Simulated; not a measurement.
# NiSi3P4, a composed functional: a self-consistent calculation at fixed positions

Program: an electronic-structure code (development build), plane waves with its own PAW datasets. The cell is strained, with displaced atoms. It was generated, and needn't be a real material.

## Input

Lengths are in Å, energies in eV and positions fractional. Keys for the starting density, mixing and convergence are left out.

```yaml
crystal:
  lattice:
    - [0.011461, 5.235142, -0.021789]
    - [5.310446, 0.011461, -0.041579]
    - [2.702655, 2.645155, -5.297966]
  atoms:
    - { symbol: Ni, position: [0.046428, 0.00335, 0.943583] }
    - { symbol: Si, position: [0.483481, 0.492273, 0.989374] }
    - { symbol: P, position: [0.635023, 0.10536, 0.197326] }
    - { symbol: P, position: [0.881862, 0.909219, 0.7376] }
    - { symbol: P, position: [0.07699, 0.616652, 0.263403] }
    - { symbol: P, position: [0.329743, 0.392175, 0.736192] }
    - { symbol: Si, position: [0.236858, 0.743807, 0.521003] }
    - { symbol: Si, position: [0.712552, 0.250494, 0.539348] }
kpoints:
  mp_grid: { grid: [2, 2, 2], shift: [0, 0, 0] }
magnetization:
  spin_polarized: false
scf:
  occupations: { method: fermi_dirac, width: 0.0414 }
hamiltonian:
  pseudopotentials: { kind: paw }
  xc:
    exchange: pbe
    correlation: pbe
    exx: { coeff: 0.308, omega: 0.18 }
basis:
  ecutwfc: 420
```

## Result

The hybrid ran on the mesh above. Its free energy and density were then corrected to a 4×4×4 mesh, by adding the change that a PBE run showed between the two meshes.

- Free energy: -10771.2655 eV per cell, -1346.4082 eV per atom (its zero depends on the PAW datasets)
- Valence electrons: 50
- k-points at the start of the run: 8
- Spin: not polarised

Electrons near each atom are the smooth valence density's integral over a sphere (radii in Å: Ni 1.38, Si 1.40, P 1.39). The spheres may overlap, only waves up to 11 Å⁻¹ are summed, and the values aren't ionic charges.

| Atom | Electrons |
|---|---|
| Ni 1 | 18.34 |
| Si 2 | 3.35 |
| P 3 | 4.55 |
| P 4 | 5.02 |
| P 5 | 4.68 |
| P 6 | 5.27 |
| Si 7 | 3.77 |
| Si 8 | 3.59 |

Long-wave Fourier components of the smooth valence density, as its integral over the cell times exp(-iG·r), in electrons:

| h k l | d, Å | Re | Im |
|---|---|---|---|
| 0 0 1 | 5.266 | 13.2 | 6.91 |
| 0 1 1 | 4.772 | 14.8 | 4.30 |
| 0 1 0 | 4.712 | 14.0 | -0.55 |
| 1 0 1 | 4.703 | 14.3 | 1.62 |
| 1 0 0 | 4.672 | 14.3 | -4.64 |
| 1 1 1 | 3.736 | 13.2 | 2.49 |
| 1 -1 0 | 3.720 | 12.8 | -3.10 |
| 1 1 2 | 3.072 | 17.9 | -1.55 |
| 1 -1 -1 | 3.046 | 14.8 | -14.5 |
| 1 -1 1 | 3.031 | 15.0 | 8.22 |
| 1 1 0 | 3.023 | 15.6 | 3.27 |
| 0 1 2 | 2.950 | 8.57 | 7.46 |
| 1 0 2 | 2.927 | 11.4 | 6.31 |
| 0 1 -1 | 2.907 | 11.9 | -5.46 |

This state isn't known to be the ground state.
